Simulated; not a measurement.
# AuAgCd2I6, PBE: a self-consistent calculation at fixed positions

Program: an electronic-structure code (development build), plane waves with its own PAW datasets. The cell is a known structure type with other elements put in, then strained and with its atoms displaced. It was generated, and needn't be a real material.

## Input

Lengths are in Å, energies in eV and positions fractional. Keys for the starting density, mixing and convergence are left out.

```yaml
crystal:
  lattice:
    - [-0.024924, 8.130152, -0.027627]
    - [7.93354, -0.024924, 0.042644]
    - [3.922498, 4.073222, -6.007398]
  atoms:
    - { symbol: Au, position: [0.028457, 0.032163, 0.979036] }
    - { symbol: Ag, position: [0.514546, 0.509552, 0.01235] }
    - { symbol: Cd, position: [0.761131, 0.241551, 0.520893] }
    - { symbol: Cd, position: [0.246463, 0.752964, 0.534112] }
    - { symbol: I, position: [0.275833, 0.281318, 0.43612] }
    - { symbol: I, position: [0.716932, 0.748208, 0.565843] }
    - { symbol: I, position: [0.225371, 0.248993, 0.988751] }
    - { symbol: I, position: [0.236018, 0.839969, 0.971147] }
    - { symbol: I, position: [0.789242, 0.777107, 0.997864] }
    - { symbol: I, position: [0.790719, 0.203313, 0.003394] }
kpoints:
  mp_grid: { grid: [3, 3, 3], shift: [0.5, 0.5, 0.0] }
magnetization:
  spin_polarized: false
scf:
  occupations: { method: fermi_dirac }
  lower_state_search: "off"
hamiltonian:
  pseudopotentials: { kind: paw }
  xc: pbe
basis:
  ecutwfc: 420
```

## Result

- Free energy: -82323.2930 eV per cell, -8232.3293 eV per atom (its zero depends on the PAW datasets)
- Energy extrapolated to zero smearing: -82323.1671 eV per cell
- Valence electrons: 180
- k-points at the start of the run: 14
- Spin: not polarised

Electrons near each atom are the smooth valence density's integral over a sphere (radii in Å: Au 1.40, Ag 1.40, Cd 1.40, I 1.40). The spheres may overlap, only waves up to 11 Å⁻¹ are summed, and the values aren't ionic charges.

| Atom | Electrons |
|---|---|
| Au 1 | 18.51 |
| Ag 2 | 18.04 |
| Cd 3 | 18.44 |
| Cd 4 | 18.44 |
| I 5 | 15.09 |
| I 6 | 15.05 |
| I 7 | 15.20 |
| I 8 | 15.34 |
| I 9 | 15.08 |
| I 10 | 15.27 |

Long-wave Fourier components of the smooth valence density, as its integral over the cell times exp(-iG·r), in electrons:

| h k l | d, Å | Re | Im |
|---|---|---|---|
| 1 0 1 | 6.757 | 8.10 | 1.99 |
| 1 0 0 | 6.715 | 6.75 | -2.30 |
| 0 1 0 | 6.655 | 12.6 | -3.94 |
| 0 1 1 | 6.590 | 1.25 | 1.81 |
| 0 0 1 | 6.014 | 29.6 | 10.7 |
| 1 -1 0 | 5.695 | 31.5 | 4.40 |
| 1 1 1 | 5.660 | 27.0 | -5.36 |
| 1 -1 1 | 4.161 | 42.2 | -9.40 |
| 1 1 0 | 4.128 | 35.5 | -8.36 |
| 1 1 2 | 4.116 | 37.8 | -15.8 |
| 1 -1 -1 | 4.110 | 41.2 | 1.04 |
| 2 0 1 | 4.065 | 38.8 | -9.84 |
| 0 2 1 | 3.966 | 40.9 | -9.21 |
| 1 0 2 | 3.606 | 26.7 | 6.01 |

This state isn't known to be the ground state.
